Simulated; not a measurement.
# Pd2As4, PBE with spin-orbit coupling: a self-consistent calculation at fixed positions

Program: an electronic-structure code (development build), plane waves with its own PAW datasets. The cell is a known structure type with other elements put in, at an estimated volume. It was generated, and needn't be a real material.

## Input

Lengths are in Å, energies in eV and positions fractional. Keys for the starting density, mixing and convergence are left out.

```yaml
crystal:
  lattice:
    - [5.38581, 0.0, 0.0]
    - [0.0, 6.160615, 0.0]
    - [0.0, 0.0, 2.998398]
  atoms:
    - { symbol: Pd, position: [0.0, 0.0, 0.0], spin: 1, spin_axis: [0.0, 0.0, 1.0] }
    - { symbol: Pd, position: [0.5, 0.5, 0.5], spin: 1, spin_axis: [0.0, 0.0, 1.0] }
    - { symbol: As, position: [0.1701, 0.3671, 0.0] }
    - { symbol: As, position: [0.8299, 0.6329, 0.0] }
    - { symbol: As, position: [0.6701, 0.1329, 0.5] }
    - { symbol: As, position: [0.3299, 0.8671, 0.5] }
kpoints:
  mp_grid: { grid: [4, 3, 6], shift: [0.5, 0.0, 0.5] }
magnetization:
  noncollinear: true
  spin_orbit: true
scf:
  occupations: { method: fermi_dirac, width: 0.0424 }
hamiltonian:
  pseudopotentials: { kind: paw_fr }
  xc: pbe
basis:
  ecutwfc: 420
```

## Result

- Free energy: -33375.3896 eV per cell, -5562.5649 eV per atom (its zero depends on the PAW datasets)
- Energy extrapolated to zero smearing: -33375.3800 eV per cell
- Valence electrons: 96
- k-points at the start of the run: 12
- Spin: spinor wavefunctions, with every site's spin moment under 0.01 μB

Electrons near each atom are the smooth valence density's integral over a sphere (radii in Å: Pd 1.40, As 1.40). The spheres may overlap, only waves up to 11 Å⁻¹ are summed, and the values aren't ionic charges.

| Atom | Electrons |
|---|---|
| Pd 1 | 17.75 |
| Pd 2 | 17.75 |
| As 3 | 14.25 |
| As 4 | 14.25 |
| As 5 | 14.25 |
| As 6 | 14.25 |

Long-wave Fourier components of the smooth valence density, as the integral over the cell of the density times exp(-iG·r), in electrons:

| h k l | d, Å | Re | Im |
|---|---|---|---|
| 1 1 0 | 4.055 | 12.8 | 0.00 |
| 1 -1 0 | 4.055 | 12.8 | 0.00 |
| 0 2 0 | 3.080 | 19.7 | 0.00 |
| 0 1 1 | 2.696 | -3.79 | 0.00 |
| 0 1 -1 | 2.696 | -3.79 | 0.00 |
| 2 0 0 | 2.693 | 1.21 | 0.00 |
| 1 2 0 | 2.674 | 32.2 | 0.00 |
| 1 -2 0 | 2.674 | -32.2 | 0.00 |
| 1 0 1 | 2.620 | 38.1 | 0.00 |
| 1 0 -1 | 2.620 | 38.1 | 0.00 |
| 2 1 0 | 2.467 | -21.7 | 0.00 |
| 2 -1 0 | 2.467 | 21.7 | 0.00 |
| 1 1 1 | 2.411 | -22.1 | 0.00 |
| 1 1 -1 | 2.411 | -22.1 | 0.00 |

This state isn't known to be the ground state.
